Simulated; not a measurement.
# Yb4Cd2Sb4, a composed functional: a self-consistent calculation at fixed positions

Program: an electronic-structure code (development build), plane waves with its own PAW datasets. The cell is strained, with displaced atoms. It was generated, and needn't be a real material.

## Input

Lengths are in Å, energies in eV and positions fractional. Keys for the starting density, mixing and convergence are left out.

```yaml
crystal:
  lattice:
    - [4.531264, 0.021051, -0.022517]
    - [2.225935, -8.500463, -0.003495]
    - [0.034996, 0.006399, -7.101411]
  atoms:
    - { symbol: Yb, position: [0.295132, 0.374363, 0.473827] }
    - { symbol: Yb, position: [0.676762, 0.624902, 0.991198] }
    - { symbol: Yb, position: [0.483096, 0.037869, 0.719171] }
    - { symbol: Yb, position: [0.524643, 0.944788, 0.259593] }
    - { symbol: Cd, position: [0.144801, 0.780535, 0.605782] }
    - { symbol: Cd, position: [0.88507, 0.180503, 0.112359] }
    - { symbol: Sb, position: [0.044767, 0.87054, 0.018491] }
    - { symbol: Sb, position: [0.913478, 0.134399, 0.526291] }
    - { symbol: Sb, position: [0.292928, 0.34418, 0.966887] }
    - { symbol: Sb, position: [0.694373, 0.644583, 0.511067] }
kpoints:
  mp_grid: { grid: [4, 2, 3], shift: [0.5, 0.5, 0.0] }
magnetization:
  spin_polarized: false
scf:
  occupations: { method: fermi_dirac, width: 0.0406 }
  lower_state_search: "off"
hamiltonian:
  pseudopotentials: { kind: paw }
  xc: { exchange: pbe, correlation: pbe }
basis:
  ecutwfc: 420
```

## Result

- Free energy: -97632.5820 eV per cell, -9763.2582 eV per atom (its zero depends on the PAW datasets)
- Energy extrapolated to zero smearing: -97632.5769 eV per cell
- Valence electrons: 196
- k-points at the start of the run: 12
- Spin: not polarised

Electrons near each atom are the smooth valence density's integral over a sphere (radii in Å: Yb 1.40, Cd 1.40, Sb 1.40). The spheres may overlap, only waves up to 11 Å⁻¹ are summed, and the values aren't ionic charges.

| Atom | Electrons |
|---|---|
| Yb 1 | 22.02 |
| Yb 2 | 22.01 |
| Yb 3 | 22.22 |
| Yb 4 | 22.16 |
| Cd 5 | 18.91 |
| Cd 6 | 18.85 |
| Sb 7 | 13.35 |
| Sb 8 | 13.37 |
| Sb 9 | 13.17 |
| Sb 10 | 13.30 |

Long-wave Fourier components of the smooth valence density, as its integral over the cell times exp(-iG·r), in electrons:

| h k l | d, Å | Re | Im |
|---|---|---|---|
| 0 1 0 | 8.511 | 25.4 | 2.80 |
| 0 0 1 | 7.101 | -5.92 | 1.03 |
| 0 1 -1 | 5.457 | 6.80 | 5.10 |
| 0 1 1 | 5.448 | -9.18 | 0.19 |
| 1 0 0 | 4.389 | -16.9 | 0.09 |
| 1 1 0 | 4.368 | -17.6 | -0.33 |
| 0 2 0 | 4.255 | -2.39 | -3.22 |
| 1 0 1 | 3.750 | 20.0 | 21.6 |
| 1 1 1 | 3.736 | -4.93 | -19.1 |
| 1 0 -1 | 3.717 | -10.1 | 24.8 |
| 1 1 -1 | 3.706 | 15.8 | -17.9 |
| 0 2 -1 | 3.653 | -15.4 | -7.13 |
| 0 2 1 | 3.647 | 13.6 | -10.1 |
| 1 -1 0 | 3.557 | 11.8 | 9.54 |

This state isn't known to be the ground state.
